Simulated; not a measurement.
# EuO, a composed functional: a self-consistent calculation at fixed positions

Program: an electronic-structure code (development build), plane waves with its own PAW datasets. The cell matches entry 9008633 of the Crystallography Open Database, at 1.005 times its volume per atom.

## Input

Lengths are in Å, energies in eV and positions fractional. Keys for the starting density, mixing and convergence are left out.

```yaml
crystal:
  lattice:
    - [0.0, 2.576468, 2.576468]
    - [2.576468, 0.0, 2.576468]
    - [2.576468, 2.576468, 0.0]
  atoms:
    - { symbol: Eu, position: [0.0, 0.0, 0.0], spin: 7.0 }
    - { symbol: O, position: [0.5, 0.5, 0.5], spin: 0.0 }
kpoints:
  mp_grid: { grid: [6, 6, 6], shift: [0, 0, 0] }
magnetization:
  spin_polarized: true
scf:
  occupations: { method: fermi_dirac, width: 0.0469 }
hamiltonian:
  pseudopotentials: { kind: paw }
  xc:
    exchange: hjs_pbesol
    correlation: pbesol
    exx: { coeff: 0.315, omega: 0.167 }
basis:
  ecutwfc: 420
```

## Result

- Free energy: -9267.4204 eV per cell, -4633.7102 eV per atom (its zero depends on the PAW datasets)
- Energy extrapolated to zero smearing: -9267.4204 eV per cell
- Valence electrons: 23
- k-points at the start of the run: 16
- Spin: collinear
- Total spin moment of the cell: about 7.0 μB

Electrons near each atom are the smooth valence density's integral over a sphere (radii in Å: Eu 1.40, O 0.95). The spheres may overlap, only waves up to 11 Å⁻¹ are summed, and the values aren't ionic charges. The spin moments are the program's own, from other spheres that don't overlap.

| Atom | Electrons | Spin moment, μB |
|---|---|---|
| Eu 1 | 14.92 | 6.80 |
| O 2 | 5.65 | -0.07 |

Long-wave Fourier components of the smooth valence density, as its integral over the cell times exp(-iG·r), in electrons:

| h k l | d, Å | Re | Im |
|---|---|---|---|
| 0 0 1 | 2.975 | 5.21 | 0.00 |
| 0 1 0 | 2.975 | 5.21 | 0.00 |
| 1 0 0 | 2.975 | 5.21 | 0.00 |
| 1 1 1 | 2.975 | 5.21 | 0.00 |
| 0 1 1 | 2.576 | 12.6 | 0.00 |
| 1 0 1 | 2.576 | 12.6 | 0.00 |
| 1 1 0 | 2.576 | 12.6 | 0.00 |
| 0 1 -1 | 1.822 | 7.70 | 0.00 |
| 1 0 -1 | 1.822 | 7.70 | 0.00 |
| 1 1 2 | 1.822 | 7.70 | 0.00 |
| 1 2 1 | 1.822 | 7.70 | 0.00 |
| 1 -1 0 | 1.822 | 7.70 | 0.00 |
| 2 1 1 | 1.822 | 7.70 | 0.00 |
| 0 1 2 | 1.554 | 1.79 | 0.00 |

A later search on this cell and these settings reached a state 33 meV per atom lower, so the state above isn't the ground state.
